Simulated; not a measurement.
# N2Nb2Cr2, PBE: a self-consistent calculation at fixed positions

Program: an electronic-structure code (development build), plane waves with its own PAW datasets. The cell matches entry 1528599 of the Crystallography Open Database, at 1.024 times its volume per atom.

## Input

Lengths are in Å, energies in eV and positions fractional. Keys for the starting density, mixing and convergence are left out.

```yaml
crystal:
  lattice:
    - [3.061034, 0.0, 0.0]
    - [0.0, 3.061034, 0.0]
    - [0.0, 0.0, 7.44949]
  atoms:
    - { symbol: "N", position: [0.0, 0.5, 0.35] }
    - { symbol: "N", position: [0.5, 0.0, 0.65] }
    - { symbol: Nb, position: [0.0, 0.5, 0.669] }
    - { symbol: Nb, position: [0.5, 0.0, 0.331] }
    - { symbol: Cr, position: [0.0, 0.5, 0.088] }
    - { symbol: Cr, position: [0.5, 0.0, 0.912] }
kpoints:
  mp_grid: { grid: [6, 6, 3], shift: [0.5, 0.5, 0.5] }
magnetization:
  spin_polarized: false
scf:
  occupations: { method: fermi_dirac }
  lower_state_search: "off"
hamiltonian:
  pseudopotentials: { kind: paw }
  xc: pbe
basis:
  ecutwfc: 420
```

## Result

- Free energy: -16632.5090 eV per cell, -2772.0848 eV per atom (its zero depends on the PAW datasets)
- Energy extrapolated to zero smearing: -16632.4629 eV per cell
- Valence electrons: 64
- k-points at the start of the run: 12
- Spin: not polarised

Electrons near each atom are the smooth valence density's integral over a sphere (radii in Å: N 1.02, Nb 1.40, Cr 1.40). The spheres may overlap, only waves up to 11 Å⁻¹ are summed, and the values aren't ionic charges.

| Atom | Electrons |
|---|---|
| N 1 | 5.11 |
| N 2 | 5.11 |
| Nb 3 | 11.65 |
| Nb 4 | 11.65 |
| Cr 5 | 13.85 |
| Cr 6 | 13.85 |

Long-wave Fourier components of the smooth valence density, as its integral over the cell times exp(-iG·r), in electrons:

| h k l | d, Å | Re | Im |
|---|---|---|---|
| 0 0 1 | 7.449 | 5.49 | 0.00 |
| 0 0 2 | 3.725 | -1.57 | 0.00 |
| 0 1 1 | 2.831 | 0.00 | 3.57 |
| 0 1 -1 | 2.831 | 0.00 | -3.57 |
| 1 0 1 | 2.831 | 0.00 | -3.57 |
| 1 0 -1 | 2.831 | 0.00 | 3.57 |
| 0 0 3 | 2.483 | 14.5 | 0.00 |
| 0 1 2 | 2.365 | 0.00 | 17.1 |
| 0 1 -2 | 2.365 | 0.00 | -17.1 |
| 1 0 2 | 2.365 | 0.00 | -17.1 |
| 1 0 -2 | 2.365 | 0.00 | 17.1 |
| 1 1 0 | 2.164 | -27.5 | 0.00 |
| 1 -1 0 | 2.164 | -27.5 | 0.00 |
| 1 1 1 | 2.079 | -5.10 | 0.00 |

This state isn't known to be the ground state.
